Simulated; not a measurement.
# Co2O2, PBE with spin-orbit coupling: a self-consistent calculation at fixed positions

Program: an electronic-structure code (development build), plane waves with its own PAW datasets. The cell is strained, with displaced atoms. It was generated, and needn't be a real material.

## Input

Lengths are in Å, energies in eV and positions fractional. Keys for the starting density, mixing and convergence are left out.

```yaml
crystal:
  lattice:
    - [-2.072548, 4.225715, 2.005657]
    - [2.217531, -0.066195, 2.283031]
    - [2.145014, 2.14593, 0.006322]
  atoms:
    - { symbol: Co, position: [0.011988, 0.979406, 0.97955], spin: 3, spin_axis: [0.70695, 0.70726, 0.00208] }
    - { symbol: Co, position: [0.473366, 0.478769, 0.009941], spin: 3, spin_axis: [0.70695, 0.70726, 0.00208] }
    - { symbol: O, position: [0.298495, 0.761116, 0.430369] }
    - { symbol: O, position: [0.781436, 0.302635, 0.430291] }
kpoints:
  mp_grid: { grid: [4, 7, 7], shift: [0.0, 0.5, 0.5] }
magnetization:
  noncollinear: true
  spin_orbit: true
scf:
  occupations: { method: gaussian, width: 0.0793 }
hamiltonian:
  pseudopotentials: { kind: paw_fr }
  xc: pbe
basis:
  ecutwfc: 420
```

## Result

- Free energy: -11384.6055 eV per cell, -2846.1514 eV per atom (its zero depends on the PAW datasets)
- Energy extrapolated to zero smearing: -11384.5979 eV per cell
- Valence electrons: 46
- k-points at the start of the run: 196
- Spin: spinor wavefunctions
- Total spin moment of the cell: about (2.9, 2.0, 2.6) μB

Electrons near each atom are the smooth valence density's integral over a sphere (radii in Å: Co 1.39, O 0.95). The spheres may overlap, only waves up to 11 Å⁻¹ are summed, and the values aren't ionic charges. The spin moments are the program's own, under a smooth weight round each atom that overlaps its neighbours', so an atom can show some of a neighbour's spin and they needn't add up to the total.

| Atom | Electrons | Spin moment (x, y, z), μB |
|---|---|---|
| Co 1 | 16.37 | 0.10, 1.39, 1.93 |
| Co 2 | 16.65 | 2.35, 0.37, 0.31 |
| O 3 | 5.69 | 0.45, 0.17, 0.20 |
| O 4 | 5.61 | 0.17, 0.22, 0.29 |

Long-wave Fourier components of the smooth valence density, as its integral over the cell times exp(-iG·r), in electrons:

| h k l | d, Å | Re | Im |
|---|---|---|---|
| 1 0 0 | 4.791 | -0.39 | -3.40 |
| 0 1 0 | 2.742 | -1.03 | 0.16 |
| 0 1 1 | 2.624 | 0.67 | 2.40 |
| 1 0 1 | 2.620 | 0.49 | -0.52 |
| 1 -1 0 | 2.606 | 15.0 | -1.56 |
| 1 1 1 | 2.504 | 14.4 | 4.85 |
| 0 0 1 | 2.494 | 15.4 | -2.57 |
| 2 0 0 | 2.396 | 14.7 | 5.56 |
| 1 1 0 | 2.204 | 26.3 | 0.71 |
| 2 0 1 | 2.143 | 26.4 | 2.08 |
| 1 -1 -1 | 2.142 | 25.3 | -5.33 |
| 2 -1 0 | 2.006 | 1.14 | -5.03 |
| 2 1 1 | 1.958 | 0.58 | -2.69 |
| 1 0 -1 | 1.950 | 0.29 | -4.26 |

This state isn't known to be the ground state.
